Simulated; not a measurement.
# Bi2Mg2Ba, PBE: a self-consistent calculation at fixed positions

Program: an electronic-structure code (development build), plane waves with its own PAW datasets. The cell is a slab in vacuum. It was generated, and needn't be a real material.

## Input

Lengths are in Å, energies in eV and positions fractional. Keys for the starting density, mixing and convergence are left out.

```yaml
crystal:
  lattice:
    - [4.877652, 0.0, 0.0]
    - [0.101374, 8.254469, 0.0]
    - [0.0, 0.0, 15.398845]
  atoms:
    - { symbol: Bi, position: [0.588267, 0.277368, 0.128896] }
    - { symbol: Bi, position: [0.077336, 0.745224, 0.228233] }
    - { symbol: Mg, position: [0.581862, 0.623231, 0.137461] }
    - { symbol: Mg, position: [0.069667, 0.3788, 0.230766] }
    - { symbol: Ba, position: [0.078095, 0.996314, 0.049428] }
kpoints:
  mp_grid: { grid: [4, 2, 1], shift: [0.0, 0.0, 0.0] }
magnetization:
  spin_polarized: false
scf:
  occupations: { method: fermi_dirac }
  lower_state_search: "off"
hamiltonian:
  pseudopotentials: { kind: paw }
  xc: pbe
basis:
  ecutwfc: 420
```

## Result

- Free energy: -34590.4053 eV per cell, -6918.0811 eV per atom (its zero depends on the PAW datasets)
- Energy extrapolated to zero smearing: -34590.3833 eV per cell
- Valence electrons: 60
- k-points at the start of the run: 6
- Spin: not polarised

Electrons near each atom are the smooth valence density's integral over a sphere (radii in Å: Bi 1.40, Mg 1.40, Ba 1.40). The spheres may overlap, only waves up to 11 Å⁻¹ are summed, and the values aren't ionic charges.

| Atom | Electrons |
|---|---|
| Bi 1 | 12.94 |
| Bi 2 | 12.88 |
| Mg 3 | 8.82 |
| Mg 4 | 8.73 |
| Ba 5 | 7.33 |

Long-wave Fourier components of the smooth valence density, as the integral over the cell of the density times exp(-iG·r), in electrons:

| h k l | d, Å | Re | Im |
|---|---|---|---|
| 0 0 1 | 15.399 | 28.6 | -45.3 |
| 0 1 0 | 8.255 | -7.97 | 0.48 |
| 0 0 2 | 7.699 | -17.5 | -33.5 |
| 0 1 1 | 7.275 | 3.14 | 7.19 |
| 0 1 -1 | 7.275 | -1.78 | -14.9 |
| 0 1 2 | 5.630 | 8.85 | -0.64 |
| 0 1 -2 | 5.630 | 17.2 | -12.2 |
| 0 0 3 | 5.133 | -20.3 | 1.13 |
| 1 0 0 | 4.877 | 5.99 | -1.56 |
| 1 0 1 | 4.650 | -6.12 | -3.51 |
| 1 0 -1 | 4.650 | -1.89 | 9.36 |
| 0 1 3 | 4.359 | 3.39 | -5.21 |
| 0 1 -3 | 4.359 | 20.5 | 7.10 |
| 1 1 0 | 4.222 | 11.3 | 5.01 |

This state isn't known to be the ground state.
